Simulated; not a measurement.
# F6Au2K2, r2SCAN: a self-consistent calculation at fixed positions

Program: an electronic-structure code (development build), plane waves with its own PAW datasets. The cell is a known structure type with other elements put in, at an estimated volume, with no exact symmetry. It was generated, and needn't be a real material.

## Input

Lengths are in Å, energies in eV and positions fractional. Keys for the starting density, mixing and convergence are left out.

```yaml
crystal:
  lattice:
    - [-3.05890502, 3.02298523, 3.96195916]
    - [3.07054058, -3.07166245, 4.00789416]
    - [3.04425432, 3.05701175, -3.99903203]
  atoms:
    - { symbol: F, position: [0.727065, 0.217203, 0.932659] }
    - { symbol: F, position: [0.258296, 0.266154, 0.511866] }
    - { symbol: F, position: [0.27113, 0.8029, 0.040834] }
    - { symbol: F, position: [0.782051, 0.738714, 0.501346] }
    - { symbol: Au, position: [0.463856, 0.976492, 0.490836] }
    - { symbol: Au, position: [0.014699, 0.487418, 0.500649] }
    - { symbol: K, position: [0.221066, 0.250273, 0.986537] }
    - { symbol: K, position: [0.730171, 0.773672, 0.029382] }
    - { symbol: F, position: [0.741484, 0.230893, 0.49345] }
    - { symbol: F, position: [0.260355, 0.749191, 0.476706] }
kpoints:
  mp_grid: { grid: [4, 4, 4], shift: [0.0, 0.0, 0.5] }
magnetization:
  spin_polarized: false
scf:
  occupations: { method: fermi_dirac }
  lower_state_search: "off"
hamiltonian:
  pseudopotentials: { kind: paw }
  xc: r2scan
basis:
  ecutwfc: 500
```

## Result

- Free energy: -34267.4553 eV per cell, -3426.7455 eV per atom (its zero depends on the PAW datasets)
- Energy extrapolated to zero smearing: -34267.4439 eV per cell
- Valence electrons: 98
- k-points at the start of the run: 32
- Spin: not polarised

Electrons near each atom are the smooth valence density's integral over a sphere (radii in Å: F 0.96, Au 1.40, K 1.40). The spheres may overlap, only waves up to 11 Å⁻¹ are summed, and the values aren't ionic charges.

| Atom | Electrons |
|---|---|
| F 1 | 6.77 |
| F 2 | 6.78 |
| F 3 | 6.76 |
| F 4 | 6.72 |
| Au 5 | 19.04 |
| Au 6 | 18.03 |
| K 7 | 7.81 |
| K 8 | 7.81 |
| F 9 | 6.76 |
| F 10 | 7.05 |

Long-wave Fourier components of the smooth valence density, as its integral over the cell times exp(-iG·r), in electrons:

| h k l | d, Å | Re | Im |
|---|---|---|---|
| 0 1 -1 | 4.862 | -2.30 | 0.16 |
| 0 1 0 | 4.858 | 3.80 | 0.77 |
| 1 0 -1 | 4.845 | 0.88 | 3.31 |
| 1 0 0 | 4.806 | -0.72 | -4.81 |
| 1 -1 0 | 4.322 | -29.1 | 2.96 |
| 0 0 1 | 4.301 | -29.8 | -1.10 |
| 1 1 -1 | 3.985 | 27.8 | 0.10 |
| 1 -1 -1 | 3.057 | 23.3 | 0.12 |
| 1 -1 1 | 3.040 | 22.7 | 1.64 |
| 0 2 -1 | 2.945 | -21.4 | -0.90 |
| 1 1 -2 | 2.933 | -22.3 | -7.64 |
| 2 0 -1 | 2.914 | -20.7 | -8.26 |
| 1 1 0 | 2.913 | -21.9 | -3.21 |
| 1 -2 0 | 2.595 | -5.89 | -1.80 |

This state isn't known to be the ground state.
